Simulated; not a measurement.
# TmSb, r2SCAN: a self-consistent calculation at fixed positions

Program: an electronic-structure code (development build), plane waves with its own PAW datasets. The cell matches entry 9008752 of the Crystallography Open Database, at 1.020 times its volume per atom.

## Input

Lengths are in Å, energies in eV and positions fractional. Keys for the starting density, mixing and convergence are left out.

```yaml
crystal:
  lattice:
    - [0.0, 3.061476, 3.061476]
    - [3.061476, 0.0, 3.061476]
    - [3.061476, 3.061476, 0.0]
  atoms:
    - { symbol: Tm, position: [0.0, 0.0, 0.0] }
    - { symbol: Sb, position: [0.5, 0.5, 0.5] }
kpoints:
  mp_grid: { grid: [5, 5, 5], shift: [0.0, 0.0, 0.0] }
magnetization:
  spin_polarized: false
scf:
  occupations: { method: fermi_dirac }
  lower_state_search: standard
hamiltonian:
  pseudopotentials: { kind: paw }
  xc: r2scan
basis:
  ecutwfc: 500
```

## Result

- Free energy: -19423.3250 eV per cell, -9711.6625 eV per atom (its zero depends on the PAW datasets)
- Energy extrapolated to zero smearing: -19423.1668 eV per cell
- Valence electrons: 38
- k-points at the start of the run: 63 (the crystal's symmetry wasn't imposed)
- Spin: not polarised

Electrons near each atom are the smooth valence density's integral over a sphere (radii in Å: Tm 1.40, Sb 1.40). The spheres may overlap, only waves up to 11 Å⁻¹ are summed, and the values aren't ionic charges.

| Atom | Electrons |
|---|---|
| Tm 1 | 20.76 |
| Sb 2 | 13.30 |

Long-wave Fourier components of the smooth valence density, as its integral over the cell times exp(-iG·r), in electrons:

| h k l | d, Å | Re | Im |
|---|---|---|---|
| 0 0 1 | 3.535 | 6.99 | 0.00 |
| 0 1 0 | 3.535 | 6.98 | 0.00 |
| 1 0 0 | 3.535 | 6.99 | 0.00 |
| 1 1 1 | 3.535 | 6.99 | 0.00 |
| 0 1 1 | 3.062 | 25.0 | 0.00 |
| 1 0 1 | 3.062 | 25.0 | 0.00 |
| 1 1 0 | 3.062 | 25.0 | 0.00 |
| 1 2 1 | 2.165 | 18.9 | 0.00 |
| 2 1 1 | 2.165 | 18.9 | 0.00 |
| 0 1 -1 | 2.165 | 18.9 | 0.00 |
| 1 0 -1 | 2.165 | 18.9 | 0.00 |
| 1 1 2 | 2.165 | 18.9 | 0.00 |
| 1 -1 0 | 2.165 | 18.9 | 0.00 |
| 0 1 2 | 1.846 | 5.51 | 0.00 |

This state isn't known to be the ground state.
